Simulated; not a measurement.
# ScCo3B2, PBE: a self-consistent calculation at fixed positions

Program: an electronic-structure code (development build), plane waves with its own PAW datasets. The cell is a slab in vacuum. It was generated, and needn't be a real material.

## Input

Lengths are in Å, energies in eV and positions fractional. Keys for the starting density, mixing and convergence are left out.

```yaml
crystal:
  lattice:
    - [4.831527, 0.0, 0.0]
    - [0.113833, 2.978041, 0.0]
    - [0.0, 0.0, 19.54319777]
  atoms:
    - { symbol: Sc, position: [0.613365, 0.943814, 0.56047373] }
    - { symbol: Co, position: [0.823502, 0.500122, 0.45371997] }
    - { symbol: Co, position: [0.340755, 0.494279, 0.46124025] }
    - { symbol: Co, position: [0.090161, 0.534422, 0.56506606] }
    - { symbol: B, position: [0.610814, 0.036843, 0.43493394] }
    - { symbol: B, position: [0.136561, 0.958631, 0.50661934] }
kpoints:
  mp_grid: { grid: [4, 6, 1], shift: [0.5, 0.5, 0.0] }
magnetization:
  spin_polarized: false
scf:
  occupations: { method: fermi_dirac }
  lower_state_search: "off"
hamiltonian:
  pseudopotentials: { kind: paw }
  xc: pbe
efield:
  axis: 3
  dipole_correction: true
  amplitude: -0.28
basis:
  ecutwfc: 420
```

## Result

- Free energy: -17823.9086 eV per cell, -2970.6514 eV per atom (its zero depends on the PAW datasets)
- Energy extrapolated to zero smearing: -17823.8022 eV per cell
- Valence electrons: 68
- k-points at the start of the run: 12
- Spin: not polarised

Electrons near each atom are the smooth valence density's integral over a sphere (radii in Å: Sc 1.40, Co 1.39, B 1.15). The spheres may overlap, only waves up to 11 Å⁻¹ are summed, and the values aren't ionic charges.

| Atom | Electrons |
|---|---|
| Sc 1 | 9.69 |
| Co 2 | 17.36 |
| Co 3 | 17.46 |
| Co 4 | 17.20 |
| B 5 | 3.27 |
| B 6 | 3.48 |

Long-wave Fourier components of the smooth valence density, as its integral over the cell times exp(-iG·r), in electrons:

| h k l | d, Å | Re | Im |
|---|---|---|---|
| 0 0 1 | 19.543 | -63.7 | 0.78 |
| 0 0 2 | 9.772 | 51.7 | -0.56 |
| 0 0 3 | 6.514 | -34.7 | -1.19 |
| 0 0 4 | 4.886 | 16.1 | 4.40 |
| 1 0 0 | 4.828 | 4.56 | -1.94 |
| 1 0 1 | 4.687 | -1.45 | 5.44 |
| 1 0 -1 | 4.687 | -6.66 | -1.49 |
| 1 0 2 | 4.329 | -2.01 | -8.28 |
| 1 0 -2 | 4.329 | 7.27 | 4.17 |
| 0 0 5 | 3.909 | 1.07 | -8.53 |
| 1 0 3 | 3.879 | 5.11 | 9.92 |
| 1 0 -3 | 3.879 | -6.27 | -5.66 |
| 1 0 4 | 3.434 | -7.28 | -10.1 |
| 1 0 -4 | 3.434 | 3.91 | 5.85 |

This state isn't known to be the ground state.
